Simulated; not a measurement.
# Ti2V4O8, PBE +U: a self-consistent calculation at fixed positions

Program: an electronic-structure code (development build), plane waves with its own PAW datasets. The cell is a known structure type with other elements put in, at an estimated volume. It was generated, and needn't be a real material.

## Input

Lengths are in Å, energies in eV and positions fractional. Keys for the starting density, mixing and convergence are left out.

```yaml
crystal:
  lattice:
    - [0.0, 4.34300063, 4.34300063]
    - [4.34300063, 0.0, 4.34300063]
    - [4.34300063, 4.34300063, 0.0]
  atoms:
    - { symbol: Ti, position: [0.0, 0.0, 0.0], spin: 1.0 }
    - { symbol: Ti, position: [0.25, 0.25, 0.25], spin: -1.0 }
    - { symbol: V, position: [0.625, 0.625, 0.625], spin: 2.0 }
    - { symbol: V, position: [0.125, 0.625, 0.625], spin: -2.0 }
    - { symbol: V, position: [0.625, 0.625, 0.125], spin: 2.0 }
    - { symbol: V, position: [0.625, 0.125, 0.625], spin: -2.0 }
    - { symbol: O, position: [0.386, 0.386, 0.386] }
    - { symbol: O, position: [0.408, 0.864, 0.864] }
    - { symbol: O, position: [0.386, 0.386, 0.842] }
    - { symbol: O, position: [0.864, 0.408, 0.864] }
    - { symbol: O, position: [0.842, 0.386, 0.386] }
    - { symbol: O, position: [0.864, 0.864, 0.864] }
    - { symbol: O, position: [0.386, 0.842, 0.386] }
    - { symbol: O, position: [0.864, 0.864, 0.408] }
kpoints:
  mp_grid: { grid: [4, 4, 4], shift: [0.0, 0.0, 0.0] }
magnetization:
  spin_polarized: true
scf:
  occupations: { method: fermi_dirac }
hamiltonian:
  pseudopotentials: { kind: paw }
  xc: pbe
  hubbard:
    projectors: all-electron-ortho-atomic
    sites:
      - { species: Ti, l: d, u_eff: 2.45 }
      - { species: V, l: d, u_eff: 5.1 }
basis:
  ecutwfc: 420
```

## Result

- Free energy: -21185.6318 eV per cell, -1513.2594 eV per atom (its zero depends on the PAW datasets)
- Energy extrapolated to zero smearing: -21185.6309 eV per cell
- Valence electrons: 124
- k-points at the start of the run: 36 (the crystal's symmetry wasn't imposed)
- Spin: collinear
- Total spin moment of the cell: about 0.0 μB

Electrons near each atom are the smooth valence density's integral over a sphere (radii in Å: Ti 1.40, V 1.40, O 0.95). The spheres may overlap, only waves up to 11 Å⁻¹ are summed, and the values aren't ionic charges. The spin moments are the program's own, from other spheres that don't overlap.

| Atom | Electrons | Spin moment, μB |
|---|---|---|
| Ti 1 | 11.01 | 0.72 |
| Ti 2 | 11.01 | -0.72 |
| V 3 | 12.60 | 2.15 |
| V 4 | 12.35 | -1.62 |
| V 5 | 12.35 | 1.62 |
| V 6 | 12.60 | -2.15 |
| O 7 | 5.76 | 0.01 |
| O 8 | 5.76 | -0.02 |
| O 9 | 5.76 | 0.02 |
| O 10 | 5.76 | -0.01 |
| O 11 | 5.76 | -0.01 |
| O 12 | 5.76 | 0.00 |
| O 13 | 5.76 | 0.00 |
| O 14 | 5.76 | 0.01 |

Long-wave Fourier components of the smooth valence density, as its integral over the cell times exp(-iG·r), in electrons:

| h k l | d, Å | Re | Im |
|---|---|---|---|
| 0 0 1 | 5.015 | -8.94 | 8.93 |
| 0 1 0 | 5.015 | -8.72 | 8.72 |
| 1 0 0 | 5.015 | -8.93 | 8.94 |
| 1 1 1 | 5.015 | -8.72 | -8.72 |
| 1 0 1 | 4.343 | 0.00 | -0.44 |
| 0 1 -1 | 3.071 | 15.4 | 0.00 |
| 1 0 -1 | 3.071 | 15.7 | 0.00 |
| 1 1 2 | 3.071 | 15.4 | 0.00 |
| 1 2 1 | 3.071 | 14.9 | 0.00 |
| 1 -1 0 | 3.071 | 15.4 | 0.00 |
| 2 1 1 | 3.071 | 15.4 | 0.00 |
| 0 1 2 | 2.619 | 16.2 | 16.2 |
| 0 2 1 | 2.619 | 16.5 | 16.5 |
| 1 0 2 | 2.619 | 16.6 | 16.6 |

This state isn't known to be the ground state.
